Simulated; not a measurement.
# Ir4V4NiMn3F, r2SCAN: a self-consistent calculation at fixed positions

Program: an electronic-structure code (development build), plane waves with its own PAW datasets. The cell is a stack of two films. It was generated, and needn't be a real material.

## Input

Lengths are in Å, energies in eV and positions fractional. Keys for the starting density, mixing and convergence are left out.

```yaml
crystal:
  lattice:
    - [3.981642, 0.028603, 0.044316]
    - [0.028603, 3.902265, -0.107479]
    - [0.137639, -0.333816, 12.288871]
  atoms:
    - { symbol: Ir, position: [0.510706, 0.30007, 0.232668] }
    - { symbol: Ir, position: [0.508637, 0.355971, 0.509034] }
    - { symbol: V, position: [0.54626, 0.75758, 0.071833] }
    - { symbol: V, position: [0.543167, 0.86674, 0.357384] }
    - { symbol: V, position: [0.025574, 0.308938, 0.069392] }
    - { symbol: V, position: [0.056055, 0.263559, 0.383919] }
    - { symbol: Ir, position: [0.983654, 0.834907, 0.235872] }
    - { symbol: Ir, position: [0.942831, 0.847377, 0.52157] }
    - { symbol: Ni, position: [0.78298, 0.607236, 0.878289] }
    - { symbol: Mn, position: [0.65942, 0.135762, 0.717948] }
    - { symbol: Mn, position: [0.265742, 0.610598, 0.708914] }
    - { symbol: Mn, position: [0.339728, 0.117738, 0.870614] }
    - { symbol: F, position: [0.181655, 0.113116, 0.710811] }
kpoints:
  mp_grid: { grid: [5, 5, 2], shift: [0.5, 0.0, 0.0] }
magnetization:
  spin_polarized: false
scf:
  occupations: { method: fermi_dirac }
  lower_state_search: "off"
hamiltonian:
  pseudopotentials: { kind: paw }
  xc: r2scan
basis:
  ecutwfc: 500
```

## Result

- Free energy: -77821.9282 eV per cell, -5986.3022 eV per atom (its zero depends on the PAW datasets)
- Energy extrapolated to zero smearing: -77821.6025 eV per cell
- Valence electrons: 190
- k-points at the start of the run: 26
- Spin: not polarised

Electrons near each atom are the smooth valence density's integral over a sphere (radii in Å: Ir 1.40, V 1.40, Ni 1.38, Mn 1.40, F 0.96). The spheres may overlap, only waves up to 11 Å⁻¹ are summed, and the values aren't ionic charges.

| Atom | Electrons |
|---|---|
| Ir 1 | 16.26 |
| Ir 2 | 16.13 |
| V 3 | 12.03 |
| V 4 | 12.97 |
| V 5 | 11.96 |
| V 6 | 12.81 |
| Ir 7 | 16.32 |
| Ir 8 | 16.03 |
| Ni 9 | 17.40 |
| Mn 10 | 14.85 |
| Mn 11 | 14.65 |
| Mn 12 | 14.42 |
| F 13 | 6.86 |

Long-wave Fourier components of the smooth valence density, as its integral over the cell times exp(-iG·r), in electrons:

| h k l | d, Å | Re | Im |
|---|---|---|---|
| 0 0 1 | 12.273 | -9.47 | -0.61 |
| 0 0 2 | 6.136 | -16.8 | 8.58 |
| 0 0 3 | 4.091 | -11.9 | -4.36 |
| 1 0 0 | 3.981 | -9.39 | 5.29 |
| 0 1 0 | 3.898 | 4.59 | -6.25 |
| 1 0 1 | 3.812 | 4.34 | -2.09 |
| 0 1 -1 | 3.775 | -10.3 | 8.58 |
| 1 0 -1 | 3.761 | -6.62 | 8.82 |
| 0 1 1 | 3.657 | -6.25 | 0.74 |
| 1 0 2 | 3.375 | 1.48 | 6.38 |
| 0 1 -2 | 3.375 | -10.9 | 1.55 |
| 1 0 -2 | 3.305 | 12.8 | 11.0 |
| 0 1 2 | 3.211 | -8.85 | 6.42 |
| 0 0 4 | 3.068 | 9.42 | 3.10 |

This state isn't known to be the ground state.
